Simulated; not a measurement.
# O4K4Hg4, a composed functional: a self-consistent calculation at fixed positions

Program: an electronic-structure code (development build), plane waves with its own PAW datasets. The cell is a known structure type with other elements put in, then strained and with its atoms displaced. It was generated, and needn't be a real material.

## Input

Lengths are in Å, energies in eV and positions fractional. Keys for the starting density, mixing and convergence are left out.

```yaml
crystal:
  lattice:
    - [0.012556, 0.03246, 5.735389]
    - [5.146321, -5.188799, 2.849632]
    - [5.05896, 5.113995, -2.826842]
  atoms:
    - { symbol: O, position: [0.252983, 0.199446, 0.190366] }
    - { symbol: O, position: [0.552634, 0.200182, 0.810118] }
    - { symbol: O, position: [0.290809, 0.825286, 0.814319] }
    - { symbol: O, position: [0.968863, 0.804196, 0.19471] }
    - { symbol: K, position: [0.758248, 0.176391, 0.18871] }
    - { symbol: K, position: [0.052756, 0.195088, 0.812671] }
    - { symbol: K, position: [0.773786, 0.816255, 0.827174] }
    - { symbol: K, position: [0.426623, 0.810195, 0.209295] }
    - { symbol: Hg, position: [0.387654, 0.211189, 0.505036] }
    - { symbol: Hg, position: [0.394039, 0.503343, 0.788253] }
    - { symbol: Hg, position: [0.11143, 0.805241, 0.497312] }
    - { symbol: Hg, position: [0.092601, 0.483623, 0.186807] }
kpoints:
  mp_grid: { grid: [4, 3, 3], shift: [0.0, 0.0, 0.0] }
magnetization:
  spin_polarized: false
scf:
  occupations: { method: fermi_dirac }
  lower_state_search: "off"
hamiltonian:
  pseudopotentials: { kind: paw }
  xc: { exchange: { rpbe: 0.68, slater: 0.32 }, correlation: lyp }
basis:
  ecutwfc: 420
```

## Result

- Free energy: -63078.8004 eV per cell, -5256.5667 eV per atom (its zero depends on the PAW datasets)
- Energy extrapolated to zero smearing: -63078.6875 eV per cell
- Valence electrons: 140
- k-points at the start of the run: 19
- Spin: not polarised

Electrons near each atom are the smooth valence density's integral over a sphere (radii in Å: O 0.95, K 1.40, Hg 1.40). The spheres may overlap, only waves up to 11 Å⁻¹ are summed, and the values aren't ionic charges.

| Atom | Electrons |
|---|---|
| O 1 | 5.52 |
| O 2 | 5.50 |
| O 3 | 5.45 |
| O 4 | 5.49 |
| K 5 | 7.85 |
| K 6 | 7.86 |
| K 7 | 7.86 |
| K 8 | 7.85 |
| Hg 9 | 18.57 |
| Hg 10 | 18.54 |
| Hg 11 | 18.55 |
| Hg 12 | 18.60 |

Long-wave Fourier components of the smooth valence density, as its integral over the cell times exp(-iG·r), in electrons:

| h k l | d, Å | Re | Im |
|---|---|---|---|
| 0 1 0 | 7.315 | -5.16 | -2.34 |
| 0 0 1 | 7.208 | -4.70 | 0.45 |
| 0 1 -1 | 5.167 | -13.3 | 0.57 |
| 0 1 1 | 5.102 | -12.9 | -1.50 |
| 1 0 0 | 5.039 | 1.33 | -40.6 |
| 1 1 0 | 5.009 | 0.29 | 34.0 |
| 1 1 -1 | 4.990 | -1.66 | -34.7 |
| 1 0 -1 | 4.990 | 2.73 | 41.2 |
| 0 2 0 | 3.657 | -26.6 | 5.99 |
| 1 -1 0 | 3.620 | 0.60 | -6.19 |
| 0 0 2 | 3.604 | -25.4 | -1.49 |
| 1 0 1 | 3.602 | 2.83 | -7.74 |
| 1 2 -1 | 3.591 | -6.29 | -5.23 |
| 1 -1 -1 | 3.591 | -2.16 | 7.85 |

This state isn't known to be the ground state.
